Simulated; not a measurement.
# B3N6NaSr4, r2SCAN: a self-consistent calculation at fixed positions

Program: an electronic-structure code (development build), plane waves with its own PAW datasets. The cell is strained, with displaced atoms. It was generated, and needn't be a real material.

## Input

Lengths are in Å, energies in eV and positions fractional. Keys for the starting density, mixing and convergence are left out.

```yaml
crystal:
  lattice:
    - [-3.745434, 3.824028, 3.67404]
    - [3.81897, -3.818655, 3.742203]
    - [3.645187, 3.718408, -3.668667]
  atoms:
    - { symbol: B, position: [0.995783, 0.482234, 0.499605] }
    - { symbol: B, position: [0.492171, 0.993543, 0.492366] }
    - { symbol: B, position: [0.50233, 0.514227, 0.014882] }
    - { symbol: "N", position: [0.98097, 0.312863, 0.309018] }
    - { symbol: "N", position: [0.318512, 0.99066, 0.319601] }
    - { symbol: "N", position: [0.003606, 0.677751, 0.681614] }
    - { symbol: "N", position: [0.672142, 0.001617, 0.667872] }
    - { symbol: "N", position: [0.325623, 0.329483, 0.988795] }
    - { symbol: "N", position: [0.673562, 0.667194, 0.008723] }
    - { symbol: Na, position: [0.005807, 0.011518, 0.005669] }
    - { symbol: Sr, position: [0.493845, 0.498303, 0.502768] }
    - { symbol: Sr, position: [0.50309, 0.997877, 0.002682] }
    - { symbol: Sr, position: [0.006683, 0.002125, 0.503485] }
    - { symbol: Sr, position: [0.988584, 0.490255, 0.993046] }
kpoints:
  mp_grid: { grid: [4, 4, 4], shift: [0.5, 0.5, 0.0] }
magnetization:
  spin_polarized: false
scf:
  occupations: { method: fermi_dirac }
  lower_state_search: "off"
hamiltonian:
  pseudopotentials: { kind: paw }
  xc: r2scan
basis:
  ecutwfc: 500
```

## Result

- Free energy: -18504.0880 eV per cell, -1321.7206 eV per atom (its zero depends on the PAW datasets)
- Energy extrapolated to zero smearing: -18504.0880 eV per cell
- Valence electrons: 88
- k-points at the start of the run: 32
- Spin: not polarised

Electrons near each atom are the smooth valence density's integral over a sphere (radii in Å: B 1.15, N 1.02, Na 1.40, Sr 1.40). The spheres may overlap, only waves up to 11 Å⁻¹ are summed, and the values aren't ionic charges.

| Atom | Electrons |
|---|---|
| B 1 | 4.47 |
| B 2 | 4.72 |
| B 3 | 5.23 |
| N 4 | 5.20 |
| N 5 | 5.19 |
| N 6 | 5.06 |
| N 7 | 5.17 |
| N 8 | 5.24 |
| N 9 | 5.28 |
| Na 10 | 8.53 |
| Sr 11 | 8.04 |
| Sr 12 | 8.08 |
| Sr 13 | 8.08 |
| Sr 14 | 8.08 |

Long-wave Fourier components of the smooth valence density, as its integral over the cell times exp(-iG·r), in electrons:

| h k l | d, Å | Re | Im |
|---|---|---|---|
| 1 -1 0 | 5.376 | 6.29 | 0.58 |
| 0 1 0 | 5.312 | 6.77 | -0.98 |
| 1 0 0 | 5.292 | 6.66 | 0.09 |
| 0 1 -1 | 5.282 | 5.41 | 0.25 |
| 0 0 1 | 5.234 | 7.26 | -0.31 |
| 1 0 -1 | 5.208 | 6.05 | 0.38 |
| 1 -1 1 | 3.770 | 0.82 | 0.32 |
| 1 -1 -1 | 3.731 | 0.42 | 0.31 |
| 1 1 -1 | 3.708 | 1.41 | -0.52 |
| 1 -2 1 | 3.101 | -6.49 | 1.03 |
| 1 -2 0 | 3.095 | -6.71 | 0.31 |
| 2 -1 0 | 3.083 | -6.00 | -1.61 |
| 0 2 -1 | 3.071 | -5.07 | -0.92 |
| 2 -1 -1 | 3.056 | -5.71 | 0.13 |

This state isn't known to be the ground state.
